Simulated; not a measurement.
# Sn2As2SrY, r2SCAN: a self-consistent calculation at fixed positions

Program: an electronic-structure code (development build), plane waves with its own PAW datasets. The cell is a crystal's, with a point defect. It was generated, and needn't be a real material.

## Input

Lengths are in Å, energies in eV and positions fractional. Keys for the starting density, mixing and convergence are left out.

```yaml
crystal:
  lattice:
    - [2.248961, 4.182469, -0.115231]
    - [-2.307571, 4.216308, -0.078434]
    - [-0.058446, -3.036551, 9.665791]
  atoms:
    - { symbol: Sn, position: [0.935516, 0.033319, 0.982629] }
    - { symbol: Sn, position: [0.632718, 0.588193, 0.761264] }
    - { symbol: As, position: [0.384504, 0.43237, 0.125] }
    - { symbol: As, position: [0.195158, 0.210506, 0.586208] }
    - { symbol: Sr, position: [0.813317, 0.778189, 0.371914] }
    - { symbol: "Y", position: [0.243342, 0.271077, 0.882145] }
kpoints:
  mp_grid: { grid: [5, 5, 2], shift: [0.5, 0.5, 0.0] }
magnetization:
  spin_polarized: false
scf:
  occupations: { method: fermi_dirac }
  lower_state_search: "off"
hamiltonian:
  pseudopotentials: { kind: paw }
  xc: r2scan
basis:
  ecutwfc: 500
```

## Result

- Free energy: -29221.4811 eV per cell, -4870.2469 eV per atom (its zero depends on the PAW datasets)
- Energy extrapolated to zero smearing: -29221.4323 eV per cell
- Valence electrons: 79
- k-points at the start of the run: 26
- Spin: not polarised

Electrons near each atom are the smooth valence density's integral over a sphere (radii in Å: Sn 1.40, As 1.40, Sr 1.40, Y 1.40). The spheres may overlap, only waves up to 11 Å⁻¹ are summed, and the values aren't ionic charges.

| Atom | Electrons |
|---|---|
| Sn 1 | 12.34 |
| Sn 2 | 12.31 |
| As 3 | 14.20 |
| As 4 | 13.93 |
| Sr 5 | 7.90 |
| Y 6 | 9.47 |

Long-wave Fourier components of the smooth valence density, as its integral over the cell times exp(-iG·r), in electrons:

| h k l | d, Å | Re | Im |
|---|---|---|---|
| 0 0 1 | 9.592 | 13.0 | 12.1 |
| 0 0 2 | 4.796 | 6.32 | -5.24 |
| 1 1 -1 | 4.180 | -2.62 | 19.8 |
| 0 1 0 | 3.986 | -6.44 | -14.2 |
| 1 1 0 | 3.977 | -5.30 | 0.11 |
| 1 0 0 | 3.921 | 0.26 | -9.04 |
| 0 1 -1 | 3.888 | -8.64 | -4.86 |
| 1 0 -1 | 3.872 | -3.44 | -1.73 |
| 1 1 -2 | 3.702 | 0.36 | 13.3 |
| 0 1 1 | 3.503 | 3.32 | -3.22 |
| 1 0 1 | 3.428 | -1.74 | 1.22 |
| 1 0 -2 | 3.331 | 32.2 | -16.7 |
| 1 1 1 | 3.316 | 38.0 | 5.55 |
| 0 1 -2 | 3.313 | 30.1 | -20.5 |

This state isn't known to be the ground state.
